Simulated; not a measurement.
# Mn2O6Ba2, r2SCAN: a self-consistent calculation at fixed positions

Program: an electronic-structure code (development build), plane waves with its own PAW datasets. The cell is a known structure type with other elements put in, at an estimated volume. It was generated, and needn't be a real material.

## Input

Lengths are in Å, energies in eV and positions fractional. Keys for the starting density, mixing and convergence are left out.

```yaml
crystal:
  lattice:
    - [3.73278567, 0.0, 0.0]
    - [0.0, 3.73278567, 0.0]
    - [0.0, 0.0, 7.46557134]
  atoms:
    - { symbol: Mn, position: [0.0, 0.0, 0.0], spin: 3.0 }
    - { symbol: Mn, position: [0.0, 0.0, 0.5], spin: -3.0 }
    - { symbol: O, position: [0.5, 0.0, 0.0] }
    - { symbol: O, position: [0.5, 0.0, 0.5] }
    - { symbol: O, position: [0.0, 0.5, 0.0] }
    - { symbol: O, position: [0.0, 0.5, 0.5] }
    - { symbol: O, position: [0.0, 0.0, 0.25] }
    - { symbol: O, position: [0.0, 0.0, 0.75] }
    - { symbol: Ba, position: [0.5, 0.5, 0.25] }
    - { symbol: Ba, position: [0.5, 0.5, 0.75] }
kpoints:
  mp_grid: { grid: [5, 5, 3], shift: [0.5, 0.5, 0.0] }
magnetization:
  spin_polarized: true
scf:
  occupations: { method: fermi_dirac, width: 0.0877 }
hamiltonian:
  pseudopotentials: { kind: paw }
  xc: r2scan
basis:
  ecutwfc: 500
```

## Result

- Free energy: -23156.1157 eV per cell, -2315.6116 eV per atom (its zero depends on the PAW datasets)
- Energy extrapolated to zero smearing: -23156.1149 eV per cell
- Valence electrons: 86
- k-points at the start of the run: 12
- Spin: collinear
- Total spin moment of the cell: about 0.0 μB

Electrons near each atom are the smooth valence density's integral over a sphere (radii in Å: Mn 1.40, O 0.95, Ba 1.40). The spheres may overlap, only waves up to 11 Å⁻¹ are summed, and the values aren't ionic charges. The spin moments are the program's own, from other spheres that don't overlap.

| Atom | Electrons | Spin moment, μB |
|---|---|---|
| Mn 1 | 16.21 | 2.30 |
| Mn 2 | 16.21 | -2.30 |
| O 3 | 5.84 | 0.09 |
| O 4 | 5.84 | -0.09 |
| O 5 | 5.84 | 0.09 |
| O 6 | 5.84 | -0.09 |
| O 7 | 5.83 | 0.00 |
| O 8 | 5.83 | 0.00 |
| Ba 9 | 7.64 | 0.00 |
| Ba 10 | 7.64 | 0.00 |

Long-wave Fourier components of the smooth valence density, as its integral over the cell times exp(-iG·r), in electrons:

| h k l | d, Å | Re | Im |
|---|---|---|---|
| 0 0 2 | 3.733 | 23.0 | 0.00 |
| 0 1 0 | 3.733 | 23.0 | 0.00 |
| 1 0 0 | 3.733 | 23.0 | 0.00 |
| 0 1 2 | 2.639 | 15.7 | 0.00 |
| 0 1 -2 | 2.639 | 15.7 | 0.00 |
| 1 0 2 | 2.639 | 15.7 | 0.00 |
| 1 0 -2 | 2.639 | 15.7 | 0.00 |
| 1 1 0 | 2.639 | 15.7 | 0.00 |
| 1 -1 0 | 2.639 | 15.7 | 0.00 |
| 1 1 2 | 2.155 | -7.05 | 0.00 |
| 1 1 -2 | 2.155 | -7.05 | 0.00 |
| 1 -1 2 | 2.155 | -7.05 | 0.00 |
| 1 -1 -2 | 2.155 | -7.05 | 0.00 |
| 0 0 4 | 1.866 | 31.5 | 0.00 |

This state isn't known to be the ground state.
